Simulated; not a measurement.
# S, PBE: a self-consistent calculation at fixed positions

Program: an electronic-structure code (development build), plane waves with its own PAW datasets. The system is an isolated atom, molecule or cluster in a periodic box.

## Input

Lengths are in Å, energies in eV and positions fractional. Keys for the starting density, mixing and convergence are left out.

```yaml
crystal:
  lattice:
    - [6.008478, 0.0, 0.0]
    - [0.0, 5.27875, 0.0]
    - [0.0, 0.0, 7.62652]
  atoms:
    - { symbol: S, position: [0.894694, 0.990724, 0.534965] }
kpoints:
  mp_grid: { grid: [1, 1, 1], shift: [0.0, 0.0, 0.0] }
magnetization:
  spin_polarized: false
scf:
  occupations: { method: fermi_dirac }
  lower_state_search: "off"
hamiltonian:
  pseudopotentials: { kind: paw }
  xc: pbe
basis:
  ecutwfc: 420
```

## Result

- Free energy: -898.2342 eV per cell, -898.2342 eV per atom (its zero depends on the PAW datasets)
- Energy extrapolated to zero smearing: -898.0438 eV per cell
- Valence electrons: 6
- k-points at the start of the run: 1
- Spin: not polarised

Electrons near each atom are the smooth valence density's integral over a sphere (radii in Å: S 1.32). The spheres may overlap, only waves up to 11 Å⁻¹ are summed, and the values aren't ionic charges.

| Atom | Electrons |
|---|---|
| S 1 | 4.71 |

Long-wave Fourier components of the smooth valence density, as its integral over the cell times exp(-iG·r), in electrons:

| h k l | d, Å | Re | Im |
|---|---|---|---|
| 0 0 1 | 7.627 | -5.07 | 1.13 |
| 1 0 0 | 6.008 | 3.77 | 2.94 |
| 0 1 0 | 5.279 | 4.50 | 0.26 |
| 1 0 1 | 4.720 | -3.76 | -1.78 |
| 1 0 -1 | 4.720 | -2.65 | -3.21 |
| 0 1 1 | 4.340 | -3.88 | 0.63 |
| 0 1 -1 | 4.340 | -3.77 | -1.08 |
| 1 1 0 | 3.966 | 2.72 | 2.39 |
| 1 -1 0 | 3.966 | 2.98 | 2.06 |
| 0 0 2 | 3.813 | 3.09 | -1.46 |
| 1 1 1 | 3.518 | -2.78 | -1.52 |
| 1 1 -1 | 3.518 | -1.87 | -2.55 |
| 1 -1 1 | 3.518 | -2.93 | -1.18 |
| 1 -1 -1 | 3.518 | -2.15 | -2.32 |

This state isn't known to be the ground state.
